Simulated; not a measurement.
# Ag2Be4, PBEsol: a self-consistent calculation at fixed positions

Program: an electronic-structure code (development build), plane waves with its own PAW datasets. The cell matches entry 1509228 of the Crystallography Open Database, at 1.008 times its volume per atom.

## Input

Lengths are in Å, energies in eV and positions fractional. Keys for the starting density, mixing and convergence are left out.

```yaml
crystal:
  lattice:
    - [0.0, 3.152026, 3.152026]
    - [3.152026, 0.0, 3.152026]
    - [3.152026, 3.152026, 0.0]
  atoms:
    - { symbol: Ag, position: [0.0, 0.0, 0.0] }
    - { symbol: Ag, position: [0.25, 0.25, 0.25] }
    - { symbol: Be, position: [0.625, 0.625, 0.625] }
    - { symbol: Be, position: [0.125, 0.625, 0.625] }
    - { symbol: Be, position: [0.625, 0.625, 0.125] }
    - { symbol: Be, position: [0.625, 0.125, 0.625] }
kpoints:
  mp_grid: { grid: [5, 5, 5], shift: [0.0, 0.0, 0.0] }
magnetization:
  spin_polarized: false
scf:
  occupations: { method: cold, width: 0.028 }
  lower_state_search: "off"
hamiltonian:
  pseudopotentials: { kind: paw }
  xc: pbesol
basis:
  ecutwfc: 420
```

## Result

- Free energy: -15405.9783 eV per cell, -2567.6631 eV per atom (its zero depends on the PAW datasets)
- Energy extrapolated to zero smearing: -15405.9780 eV per cell
- Valence electrons: 46
- k-points at the start of the run: 10
- Spin: not polarised

Electrons near each atom are the smooth valence density's integral over a sphere (radii in Å: Ag 1.40, Be 1.31). The spheres may overlap, only waves up to 11 Å⁻¹ are summed, and the values aren't ionic charges.

| Atom | Electrons |
|---|---|
| Ag 1 | 18.40 |
| Ag 2 | 18.40 |
| Be 3 | 2.20 |
| Be 4 | 2.20 |
| Be 5 | 2.20 |
| Be 6 | 2.20 |

Long-wave Fourier components of the smooth valence density, as its integral over the cell times exp(-iG·r), in electrons:

| h k l | d, Å | Re | Im |
|---|---|---|---|
| 0 0 1 | 3.640 | 12.9 | -12.9 |
| 0 1 0 | 3.640 | 12.9 | -12.9 |
| 1 0 0 | 3.640 | 12.9 | -12.9 |
| 1 1 1 | 3.640 | 12.9 | 12.9 |
| 0 1 -1 | 2.229 | 19.1 | 0.00 |
| 1 0 -1 | 2.229 | 19.1 | 0.00 |
| 1 1 2 | 2.229 | 19.1 | 0.00 |
| 1 2 1 | 2.229 | 19.1 | 0.00 |
| 1 -1 0 | 2.229 | 19.1 | 0.00 |
| 2 1 1 | 2.229 | 19.1 | 0.00 |
| 0 1 2 | 1.901 | 7.66 | 7.66 |
| 0 2 1 | 1.901 | 7.66 | 7.66 |
| 1 0 2 | 1.901 | 7.66 | 7.66 |
| 1 1 -1 | 1.901 | 7.66 | -7.66 |

This state isn't known to be the ground state.
